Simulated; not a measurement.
# Y4Cd4, a composed functional: a self-consistent calculation at fixed positions

Program: an electronic-structure code (development build), plane waves with its own PAW datasets. The cell is strained, with displaced atoms. It was generated, and needn't be a real material.

## Input

Lengths are in Å, energies in eV and positions fractional. Keys for the starting density, mixing and convergence are left out.

```yaml
crystal:
  lattice:
    - [7.125908, 3.549062, -0.004534]
    - [-0.070712, 7.239549, -0.039293]
    - [0.007556, -0.019647, 3.602723]
  atoms:
    - { symbol: "Y", position: [0.252276, 0.128356, 0.485909] }
    - { symbol: "Y", position: [0.254711, 0.620039, 0.506893] }
    - { symbol: "Y", position: [0.752411, 0.373962, 0.515003] }
    - { symbol: "Y", position: [0.75995, 0.870383, 0.503107] }
    - { symbol: Cd, position: [0.993531, 0.986395, 0.005723] }
    - { symbol: Cd, position: [0.991262, 0.515708, 0.00883] }
    - { symbol: Cd, position: [0.498615, 0.245628, 0.003168] }
    - { symbol: Cd, position: [0.509334, 0.747985, 0.972454] }
kpoints:
  mp_grid: { grid: [2, 2, 3], shift: [0, 0, 0] }
magnetization:
  spin_polarized: false
scf:
  occupations: { method: fermi_dirac, width: 0.0202 }
hamiltonian:
  pseudopotentials: { kind: paw }
  xc: { preset: r2scan0, exx: 0.213 }
basis:
  ecutwfc: 500
```

## Result

The hybrid ran on the mesh above. Its free energy and density were then corrected to a 3×3×5 mesh, by adding the change that an r2SCAN run showed between the two meshes.

- Free energy: -48511.7347 eV per cell, -6063.9668 eV per atom (its zero depends on the PAW datasets)
- Valence electrons: 124
- k-points at the start of the run: 8
- Spin: not polarised

Electrons near each atom are the smooth valence density's integral over a sphere (radii in Å: Y 1.40, Cd 1.40). The spheres may overlap, only waves up to 11 Å⁻¹ are summed, and the values aren't ionic charges.

| Atom | Electrons |
|---|---|
| Y 1 | 8.80 |
| Y 2 | 8.83 |
| Y 3 | 8.82 |
| Y 4 | 8.87 |
| Cd 5 | 18.98 |
| Cd 6 | 18.99 |
| Cd 7 | 18.97 |
| Cd 8 | 18.96 |

Long-wave Fourier components of the smooth valence density, as the integral over the cell of the density times exp(-iG·r), in electrons:

| h k l | d, Å | Re | Im |
|---|---|---|---|
| 1 0 0 | 7.160 | 0.29 | 2.70 |
| 0 1 0 | 6.511 | -0.18 | 3.18 |
| 1 1 0 | 6.410 | -1.69 | 3.49 |
| 1 -1 0 | 4.021 | 1.68 | -3.24 |
| 2 1 0 | 3.950 | 1.92 | 2.86 |
| 1 2 0 | 3.619 | 34.8 | 1.69 |
| 0 0 1 | 3.603 | 35.0 | 1.36 |
| 2 0 0 | 3.580 | 35.0 | 2.90 |
| 0 2 0 | 3.256 | -0.74 | -1.50 |
| 1 0 1 | 3.223 | -0.99 | -1.40 |
| 1 0 -1 | 3.213 | 0.95 | 5.46 |
| 2 2 0 | 3.205 | -0.49 | 2.56 |
| 0 1 -1 | 3.168 | 3.33 | 3.01 |
| 1 1 -1 | 3.151 | -3.74 | 1.31 |

This state isn't known to be the ground state.
